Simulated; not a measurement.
# Se2LuY, PBE: a self-consistent calculation at fixed positions

Program: an electronic-structure code (development build), plane waves with its own PAW datasets. The cell is a known structure type with other elements put in, then strained and with its atoms displaced. It was generated, and needn't be a real material.

## Input

Lengths are in Å, energies in eV and positions fractional. Keys for the starting density, mixing and convergence are left out.

```yaml
crystal:
  lattice:
    - [4.047512, -0.047998, -0.030911]
    - [-2.065323, 3.530587, 0.027518]
    - [-0.03121, -2.311172, 7.614829]
  atoms:
    - { symbol: Se, position: [0.182148, 0.381101, 0.664138] }
    - { symbol: Se, position: [0.704905, 0.481901, 0.271342] }
    - { symbol: Lu, position: [0.52238, 0.92667, 0.49184] }
    - { symbol: "Y", position: [0.027772, 0.012191, 0.962574] }
kpoints:
  mp_grid: { grid: [5, 5, 3], shift: [0.0, 0.0, 0.5] }
magnetization:
  spin_polarized: false
scf:
  occupations: { method: fermi_dirac }
  lower_state_search: "off"
hamiltonian:
  pseudopotentials: { kind: paw }
  xc: pbe
basis:
  ecutwfc: 420
```

## Result

- Free energy: -29524.4460 eV per cell, -7381.1115 eV per atom (its zero depends on the PAW datasets)
- Energy extrapolated to zero smearing: -29524.4120 eV per cell
- Valence electrons: 68
- k-points at the start of the run: 38
- Spin: not polarised

Electrons near each atom are the smooth valence density's integral over a sphere (radii in Å: Se 1.40, Lu 1.40, Y 1.40). The spheres may overlap, only waves up to 11 Å⁻¹ are summed, and the values aren't ionic charges.

| Atom | Electrons |
|---|---|
| Se 1 | 15.26 |
| Se 2 | 15.10 |
| Lu 3 | 23.04 |
| Y 4 | 8.71 |

Long-wave Fourier components of the smooth valence density, as its integral over the cell times exp(-iG·r), in electrons:

| h k l | d, Å | Re | Im |
|---|---|---|---|
| 0 0 1 | 7.622 | -23.6 | -0.99 |
| 0 0 2 | 3.811 | 7.28 | -2.65 |
| 1 -1 0 | 3.508 | -3.53 | 9.52 |
| 0 1 -1 | 3.462 | -10.9 | -9.14 |
| 1 0 0 | 3.425 | -10.9 | 2.18 |
| 1 -1 1 | 3.367 | -1.85 | -11.8 |
| 0 1 0 | 3.358 | 1.92 | -1.67 |
| 1 0 -1 | 3.329 | 0.87 | -9.21 |
| 1 -1 -1 | 3.033 | 36.3 | -17.3 |
| 0 1 -2 | 2.980 | 40.7 | 3.85 |
| 1 0 1 | 2.953 | 38.7 | 9.25 |
| 0 1 1 | 2.791 | 0.66 | 0.17 |
| 1 -1 2 | 2.777 | -1.80 | 12.4 |
| 1 0 -2 | 2.777 | -0.37 | 0.55 |

This state isn't known to be the ground state.
